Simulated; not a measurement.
# O10V4Li2, r2SCAN: a self-consistent calculation at fixed positions

Program: an electronic-structure code (development build), plane waves with its own PAW datasets. The cell is strained, with displaced atoms. It was generated, and needn't be a real material.

## Input

Lengths are in Å, energies in eV and positions fractional. Keys for the starting density, mixing and convergence are left out.

```yaml
crystal:
  lattice:
    - [-11.29318691, -0.27092964, 0.05210628]
    - [-0.12770264, -5.01046243, 1.83729663]
    - [0.11100887, 4.98267858, 1.76088757]
  atoms:
    - { symbol: O, position: [0.87285652, 0.94863774, 0.03965071] }
    - { symbol: O, position: [0.12471042, 0.04460295, 0.95184353] }
    - { symbol: O, position: [0.37307016, 0.04017483, 0.94757744] }
    - { symbol: O, position: [0.62836982, 0.95257687, 0.04333478] }
    - { symbol: V, position: [0.59924338, 0.79666879, 0.21000913] }
    - { symbol: V, position: [0.40074311, 0.2042853, 0.79313436] }
    - { symbol: V, position: [0.10007057, 0.20742686, 0.79683679] }
    - { symbol: V, position: [0.90156052, 0.79820222, 0.21267552] }
    - { symbol: O, position: [0.92642872, 0.23408648, 0.7601782] }
    - { symbol: O, position: [0.0718751, 0.7608223, 0.23621356] }
    - { symbol: O, position: [0.42590697, 0.76801539, 0.24018495] }
    - { symbol: O, position: [0.5734322, 0.2389878, 0.75984187] }
    - { symbol: Li, position: [0.24946657, 0.89339643, 0.10991796] }
    - { symbol: Li, position: [0.75194469, 0.10617697, 0.88759555] }
    - { symbol: O, position: [0.7492604, 0.71372611, 0.28445257] }
    - { symbol: O, position: [0.25030624, 0.287162, 0.71332717] }
kpoints:
  mp_grid: { grid: [2, 5, 5], shift: [0.0, 0.5, 0.5] }
magnetization:
  spin_polarized: false
scf:
  occupations: { method: fermi_dirac }
  lower_state_search: "off"
hamiltonian:
  pseudopotentials: { kind: paw }
  xc: r2scan
basis:
  ecutwfc: 500
```

## Result

- Free energy: -17778.5048 eV per cell, -1111.1566 eV per atom (its zero depends on the PAW datasets)
- Energy extrapolated to zero smearing: -17778.4305 eV per cell
- Valence electrons: 118
- k-points at the start of the run: 26
- Spin: not polarised

Electrons near each atom are the smooth valence density's integral over a sphere (radii in Å: O 0.95, V 1.40, Li 1.40). The spheres may overlap, only waves up to 11 Å⁻¹ are summed, and the values aren't ionic charges.

| Atom | Electrons |
|---|---|
| O 1 | 5.70 |
| O 2 | 5.74 |
| O 3 | 5.69 |
| O 4 | 5.66 |
| V 5 | 13.87 |
| V 6 | 13.90 |
| V 7 | 14.00 |
| V 8 | 13.93 |
| O 9 | 5.81 |
| O 10 | 5.82 |
| O 11 | 5.80 |
| O 12 | 5.80 |
| Li 13 | 3.07 |
| Li 14 | 3.09 |
| O 15 | 5.76 |
| O 16 | 5.75 |

Long-wave Fourier components of the smooth valence density, as its integral over the cell times exp(-iG·r), in electrons:

| h k l | d, Å | Re | Im |
|---|---|---|---|
| 1 0 0 | 11.283 | 0.12 | 0.04 |
| 2 0 0 | 5.642 | 10.9 | 0.05 |
| 0 1 -1 | 4.992 | -48.0 | -0.15 |
| 1 1 -1 | 4.648 | -10.3 | -0.34 |
| 1 -1 1 | 4.487 | 10.3 | 0.30 |
| 2 1 -1 | 3.830 | -14.2 | -0.13 |
| 3 0 0 | 3.761 | 0.45 | -0.17 |
| 2 -1 1 | 3.653 | -14.1 | 0.09 |
| 0 1 0 | 3.401 | 31.1 | 0.30 |
| 0 0 1 | 3.369 | 29.7 | 0.36 |
| 1 1 0 | 3.279 | -21.7 | 0.19 |
| 1 0 -1 | 3.235 | -21.2 | -0.10 |
| 1 -1 0 | 3.235 | 21.4 | 0.16 |
| 1 0 1 | 3.221 | 21.7 | -0.34 |

This state isn't known to be the ground state.
